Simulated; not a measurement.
# N4S4Sr2C4, a composed functional: a self-consistent calculation at fixed positions

Program: an electronic-structure code (development build), plane waves with its own PAW datasets. The cell matches entry 1532305 of the Crystallography Open Database, at 1.047 times its volume per atom.

## Input

Lengths are in Å, energies in eV and positions fractional. Keys for the starting density, mixing and convergence are left out.

```yaml
crystal:
  lattice:
    - [5.00383, 3.365844, 0.0]
    - [5.00383, -3.365844, 0.0]
    - [0.187378, 0.0, -8.320849]
  atoms:
    - { symbol: "N", position: [0.7204, 0.1626, 0.4471] }
    - { symbol: "N", position: [0.8374, 0.2796, 0.0529] }
    - { symbol: "N", position: [0.2796, 0.8374, 0.5529] }
    - { symbol: "N", position: [0.1626, 0.7204, 0.9471] }
    - { symbol: S, position: [0.2433, 0.3501, 0.3261] }
    - { symbol: S, position: [0.6499, 0.7567, 0.1739] }
    - { symbol: S, position: [0.7567, 0.6499, 0.6739] }
    - { symbol: S, position: [0.3501, 0.2433, 0.8261] }
    - { symbol: Sr, position: [0.098, 0.902, 0.25] }
    - { symbol: Sr, position: [0.902, 0.098, 0.75] }
    - { symbol: C, position: [0.5198, 0.2412, 0.3972] }
    - { symbol: C, position: [0.7588, 0.4802, 0.1028] }
    - { symbol: C, position: [0.4802, 0.7588, 0.6028] }
    - { symbol: C, position: [0.2412, 0.5198, 0.8972] }
kpoints:
  mp_grid: { grid: [3, 3, 2], shift: [0.5, 0.5, 0.0] }
magnetization:
  spin_polarized: false
scf:
  occupations: { method: gaussian, width: 0.0131 }
  lower_state_search: "off"
hamiltonian:
  pseudopotentials: { kind: paw }
  xc:
    exchange: { pbe: { weight: 1.0, kappa: 0.577, mu: 0.1181 } }
    correlation: pbesol
basis:
  ecutwfc: 420
```

## Result

- Free energy: -13006.4054 eV per cell, -929.0290 eV per atom (its zero depends on the PAW datasets)
- Energy extrapolated to zero smearing: -13006.4054 eV per cell
- Valence electrons: 80
- k-points at the start of the run: 8
- Spin: not polarised

Electrons near each atom are the smooth valence density's integral over a sphere (radii in Å: N 1.02, S 1.32, Sr 1.40, C 1.06). The spheres may overlap, only waves up to 11 Å⁻¹ are summed, and the values aren't ionic charges.

| Atom | Electrons |
|---|---|
| N 1 | 5.24 |
| N 2 | 5.24 |
| N 3 | 5.24 |
| N 4 | 5.24 |
| S 5 | 5.59 |
| S 6 | 5.59 |
| S 7 | 5.59 |
| S 8 | 5.59 |
| Sr 9 | 7.95 |
| Sr 10 | 7.95 |
| C 11 | 4.68 |
| C 12 | 4.68 |
| C 13 | 4.68 |
| C 14 | 4.68 |

Long-wave Fourier components of the smooth valence density, as its integral over the cell times exp(-iG·r), in electrons:

| h k l | d, Å | Re | Im |
|---|---|---|---|
| 0 1 0 | 5.585 | 3.93 | 0.00 |
| 1 0 0 | 5.585 | 3.93 | 0.00 |
| 1 1 0 | 5.003 | 13.2 | 0.00 |
| 0 1 1 | 4.665 | -8.27 | 0.00 |
| 1 0 1 | 4.665 | 8.27 | 0.00 |
| 0 1 -1 | 4.611 | -8.27 | 0.00 |
| 1 0 -1 | 4.611 | 8.27 | 0.00 |
| 0 0 2 | 4.160 | -5.12 | 0.00 |
| 1 -1 0 | 3.366 | -2.13 | 0.00 |
| 0 1 2 | 3.357 | 6.81 | 0.00 |
| 1 0 2 | 3.357 | 6.81 | 0.00 |
| 0 1 -2 | 3.317 | -18.0 | 0.00 |
| 1 0 -2 | 3.317 | -18.0 | 0.00 |
| 1 1 2 | 3.235 | -16.0 | 0.00 |

This state isn't known to be the ground state.
